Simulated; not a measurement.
# B2Rb6P3, PBE: a self-consistent calculation at fixed positions

Program: an electronic-structure code (development build), plane waves with its own PAW datasets. The cell is a crystal's, with a point defect. It was generated, and needn't be a real material.

## Input

Lengths are in Å, energies in eV and positions fractional. Keys for the starting density, mixing and convergence are left out.

```yaml
crystal:
  lattice:
    - [4.764241, 4.625694, -0.011012]
    - [4.75735, -4.618575, -0.001049]
    - [3.310076, 0.011987, -8.835051]
  atoms:
    - { symbol: B, position: [0.215777, 0.795831, 0.756277] }
    - { symbol: B, position: [0.781253, 0.210337, 0.255489] }
    - { symbol: Rb, position: [0.162652, 0.827428, 0.256467] }
    - { symbol: Rb, position: [0.842966, 0.128304, 0.756972] }
    - { symbol: P, position: [0.083306, 0.668686, 0.647238] }
    - { symbol: P, position: [0.333334, 0.868218, 0.862143] }
    - { symbol: P, position: [0.896535, 0.337548, 0.348746] }
    - { symbol: Rb, position: [0.335903, 0.241664, 0.488088] }
    - { symbol: Rb, position: [0.745827, 0.656109, 0.024363] }
    - { symbol: Rb, position: [0.664188, 0.757767, 0.505398] }
    - { symbol: Rb, position: [0.242577, 0.360192, 0.97512] }
kpoints:
  mp_grid: { grid: [3, 3, 2], shift: [0.5, 0.5, 0.0] }
magnetization:
  spin_polarized: false
scf:
  occupations: { method: fermi_dirac }
hamiltonian:
  pseudopotentials: { kind: paw }
  xc: pbe
total_charge: -2
basis:
  ecutwfc: 420
```

## Result

- Free energy: -22171.9645 eV per cell, -2015.6331 eV per atom (its zero depends on the PAW datasets)
- Energy extrapolated to zero smearing: -22171.8272 eV per cell
- Valence electrons: 77
- k-points at the start of the run: 10
- Spin: not polarised

Electrons near each atom are the smooth valence density's integral over a sphere (radii in Å: B 1.15, Rb 1.40, P 1.39). The spheres may overlap, only waves up to 11 Å⁻¹ are summed, and the values aren't ionic charges.

| Atom | Electrons |
|---|---|
| B 1 | 3.36 |
| B 2 | 2.81 |
| Rb 3 | 7.50 |
| Rb 4 | 7.49 |
| P 5 | 4.60 |
| P 6 | 5.01 |
| P 7 | 4.83 |
| Rb 8 | 7.50 |
| Rb 9 | 7.50 |
| Rb 10 | 7.50 |
| Rb 11 | 7.51 |

Long-wave Fourier components of the smooth valence density, as its integral over the cell times exp(-iG·r), in electrons:

| h k l | d, Å | Re | Im |
|---|---|---|---|
| 0 0 1 | 8.831 | -2.57 | 3.02 |
| 1 0 0 | 6.418 | 6.32 | -3.19 |
| 0 1 0 | 6.414 | 0.38 | 4.65 |
| 1 0 1 | 5.965 | 3.03 | -2.92 |
| 0 1 1 | 5.951 | -5.34 | 5.49 |
| 1 1 1 | 4.699 | -2.55 | -1.49 |
| 0 1 -1 | 4.661 | -3.94 | -1.61 |
| 1 0 -1 | 4.657 | 1.24 | -1.12 |
| 1 -1 0 | 4.622 | 2.03 | 0.25 |
| 1 1 0 | 4.456 | -2.54 | -1.44 |
| 0 0 2 | 4.415 | 4.39 | 4.95 |
| 1 0 2 | 4.168 | -9.84 | -1.03 |
| 0 1 2 | 4.159 | -6.31 | 1.74 |
| 1 -1 1 | 4.099 | -6.28 | 0.53 |

This state isn't known to be the ground state.
